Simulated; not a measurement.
# Cs2Te2Ag10Se4, a composed functional: a self-consistent calculation at fixed positions

Program: an electronic-structure code (development build), plane waves with its own PAW datasets. The cell is a crystal's, with a point defect. It was generated, and needn't be a real material.

## Input

Lengths are in Å, energies in eV and positions fractional. Keys for the starting density, mixing and convergence are left out.

```yaml
crystal:
  lattice:
    - [8.824097, 0.031139, 0.009259]
    - [0.015569, 4.457552, 0.028339]
    - [0.012066, 0.073859, 11.543925]
  atoms:
    - { symbol: Cs, position: [0.230614, 0.528771, 0.466602] }
    - { symbol: Cs, position: [0.756805, 0.533586, 0.489209] }
    - { symbol: Te, position: [0.274799, 0.517479, 0.006621] }
    - { symbol: Ag, position: [0.750716, 0.502632, 0.99955] }
    - { symbol: Ag, position: [0.978838, 0.998028, 0.002222] }
    - { symbol: Ag, position: [0.508199, 0.002917, 0.023192] }
    - { symbol: Ag, position: [0.988918, 0.528004, 0.207167] }
    - { symbol: Te, position: [0.522062, 0.50503, 0.198658] }
    - { symbol: Ag, position: [0.241815, 0.963239, 0.189798] }
    - { symbol: Ag, position: [0.757545, 0.052513, 0.201211] }
    - { symbol: Ag, position: [0.010953, 0.499789, 0.797079] }
    - { symbol: Ag, position: [0.526659, 0.465894, 0.801244] }
    - { symbol: Ag, position: [0.269305, 0.995684, 0.811542] }
    - { symbol: Ag, position: [0.742128, 0.012821, 0.812838] }
    - { symbol: Se, position: [0.986033, 0.963533, 0.313489] }
    - { symbol: Se, position: [0.499821, 0.966323, 0.318028] }
    - { symbol: Se, position: [0.984978, 0.021854, 0.694278] }
    - { symbol: Se, position: [0.482296, 0.980333, 0.675944] }
kpoints:
  mp_grid: { grid: [2, 4, 2], shift: [0.5, 0.5, 0.5] }
magnetization:
  spin_polarized: false
scf:
  occupations: { method: fermi_dirac, width: 0.0587 }
  lower_state_search: "off"
hamiltonian:
  pseudopotentials: { kind: paw }
  xc: { exchange: rpbe, correlation: pbe }
total_charge: 1
basis:
  ecutwfc: 420
```

## Result

- Free energy: -123237.2254 eV per cell, -6846.5125 eV per atom (its zero depends on the PAW datasets)
- Energy extrapolated to zero smearing: -123237.1884 eV per cell
- Valence electrons: 303
- k-points at the start of the run: 8
- Spin: not polarised

Electrons near each atom are the smooth valence density's integral over a sphere (radii in Å: Cs 1.40, Te 1.40, Ag 1.40, Se 1.40). The spheres may overlap, only waves up to 11 Å⁻¹ are summed, and the values aren't ionic charges.

| Atom | Electrons |
|---|---|
| Cs 1 | 6.69 |
| Cs 2 | 6.70 |
| Te 3 | 13.98 |
| Ag 4 | 17.91 |
| Ag 5 | 17.84 |
| Ag 6 | 17.94 |
| Ag 7 | 18.10 |
| Te 8 | 14.11 |
| Ag 9 | 17.99 |
| Ag 10 | 18.13 |
| Ag 11 | 18.03 |
| Ag 12 | 17.97 |
| Ag 13 | 18.00 |
| Ag 14 | 18.00 |
| Se 15 | 15.25 |
| Se 16 | 15.11 |
| Se 17 | 15.07 |
| Se 18 | 15.02 |

Long-wave Fourier components of the smooth valence density, as its integral over the cell times exp(-iG·r), in electrons:

| h k l | d, Å | Re | Im |
|---|---|---|---|
| 0 0 1 | 11.543 | 76.7 | -3.42 |
| 1 0 0 | 8.824 | 1.12 | 13.0 |
| 1 0 1 | 7.017 | -0.35 | 1.90 |
| 1 0 -1 | 7.003 | -3.68 | 11.5 |
| 0 0 2 | 5.772 | -65.8 | 2.62 |
| 1 0 2 | 4.835 | -8.93 | 3.27 |
| 1 0 -2 | 4.826 | -4.99 | -0.89 |
| 0 1 0 | 4.457 | 48.0 | 6.64 |
| 2 0 0 | 4.412 | 40.7 | 6.97 |
| 0 1 1 | 4.176 | 7.96 | -6.16 |
| 0 1 -1 | 4.140 | -14.0 | -0.91 |
| 2 0 1 | 4.124 | -12.1 | 4.69 |
| 2 0 -1 | 4.118 | -13.4 | -0.83 |
| 1 1 0 | 3.990 | 6.95 | -1.73 |

This state isn't known to be the ground state.
